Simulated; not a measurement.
# Mn4S4, PBE: a self-consistent calculation at fixed positions

Program: an electronic-structure code (development build), plane waves with its own PAW datasets. The cell is a known structure type with other elements put in, at an estimated volume. It was generated, and needn't be a real material.

## Input

Lengths are in Å, energies in eV and positions fractional. Keys for the starting density, mixing and convergence are left out.

```yaml
crystal:
  lattice:
    - [3.400684, 3.400684, 0.0]
    - [3.400684, -3.400684, 0.0]
    - [0.0, 0.0, 6.044596]
  atoms:
    - { symbol: Mn, position: [0.25, 0.75, 0.19], spin: 4.5, spin_axis: [1.0, 0.0, 0.0] }
    - { symbol: Mn, position: [0.75, 0.25, 0.19], spin: 4.5, spin_axis: [-0.5, 0.86602, 0.0] }
    - { symbol: Mn, position: [0.25, 0.25, 0.81], spin: 4.5, spin_axis: [-0.49999, -0.86603, 0.0] }
    - { symbol: Mn, position: [0.75, 0.75, 0.81], spin: 4.5, spin_axis: [1.0, 1.0e-05, 0.0] }
    - { symbol: S, position: [0.25, 0.75, 0.69] }
    - { symbol: S, position: [0.75, 0.25, 0.69] }
    - { symbol: S, position: [0.25, 0.25, 0.31] }
    - { symbol: S, position: [0.75, 0.75, 0.31] }
kpoints:
  mp_grid: { grid: [4, 4, 3], shift: [0.0, 0.0, 0.5] }
magnetization:
  noncollinear: true
  spin_orbit: false
scf:
  occupations: { method: fermi_dirac }
hamiltonian:
  pseudopotentials: { kind: paw }
  xc: pbe
basis:
  ecutwfc: 420
```

## Result

- Free energy: -19205.9162 eV per cell, -2400.7395 eV per atom (its zero depends on the PAW datasets)
- Energy extrapolated to zero smearing: -19205.8653 eV per cell
- Valence electrons: 84
- k-points at the start of the run: 18
- Spin: spinor wavefunctions
- Total spin moment of the cell: about (0.0, 0.0, 0.0) μB

Electrons near each atom are the smooth valence density's integral over a sphere (radii in Å: Mn 1.40, S 1.32). The spheres may overlap, only waves up to 11 Å⁻¹ are summed, and the values aren't ionic charges. The spin moments are the program's own, under a smooth weight round each atom that overlaps its neighbours', so an atom can show some of a neighbour's spin and they needn't add up to the total.

| Atom | Electrons | Spin moment (x, y, z), μB |
|---|---|---|
| Mn 1 | 14.02 | 0.05, 3.80, 0.00 |
| Mn 2 | 14.02 | 0.02, 3.80, 0.00 |
| Mn 3 | 14.02 | -0.04, -3.80, 0.00 |
| Mn 4 | 14.02 | -0.01, -3.80, 0.00 |
| S 5 | 5.36 | 0.00, -0.14, 0.00 |
| S 6 | 5.36 | 0.00, -0.14, 0.00 |
| S 7 | 5.36 | 0.00, 0.14, 0.00 |
| S 8 | 5.36 | 0.00, 0.14, 0.00 |

Long-wave Fourier components of the smooth valence density, as its integral over the cell times exp(-iG·r), in electrons:

| h k l | d, Å | Re | Im |
|---|---|---|---|
| 0 0 1 | 6.045 | 12.5 | 0.00 |
| 0 0 2 | 3.022 | -38.3 | 0.00 |
| 1 1 1 | 2.964 | 0.00 | -28.5 |
| 1 1 -1 | 2.964 | 0.00 | 28.5 |
| 1 -1 1 | 2.964 | 0.00 | 28.5 |
| 1 -1 -1 | 2.964 | 0.00 | -28.5 |
| 0 2 0 | 2.405 | -41.7 | 0.00 |
| 2 0 0 | 2.405 | -41.7 | 0.00 |
| 1 1 2 | 2.259 | 0.00 | -26.7 |
| 1 1 -2 | 2.259 | 0.00 | 26.7 |
| 1 -1 2 | 2.259 | 0.00 | 26.7 |
| 1 -1 -2 | 2.259 | 0.00 | -26.7 |
| 0 2 1 | 2.234 | -10.5 | 0.00 |
| 0 2 -1 | 2.234 | -10.5 | 0.00 |

This state isn't known to be the ground state.
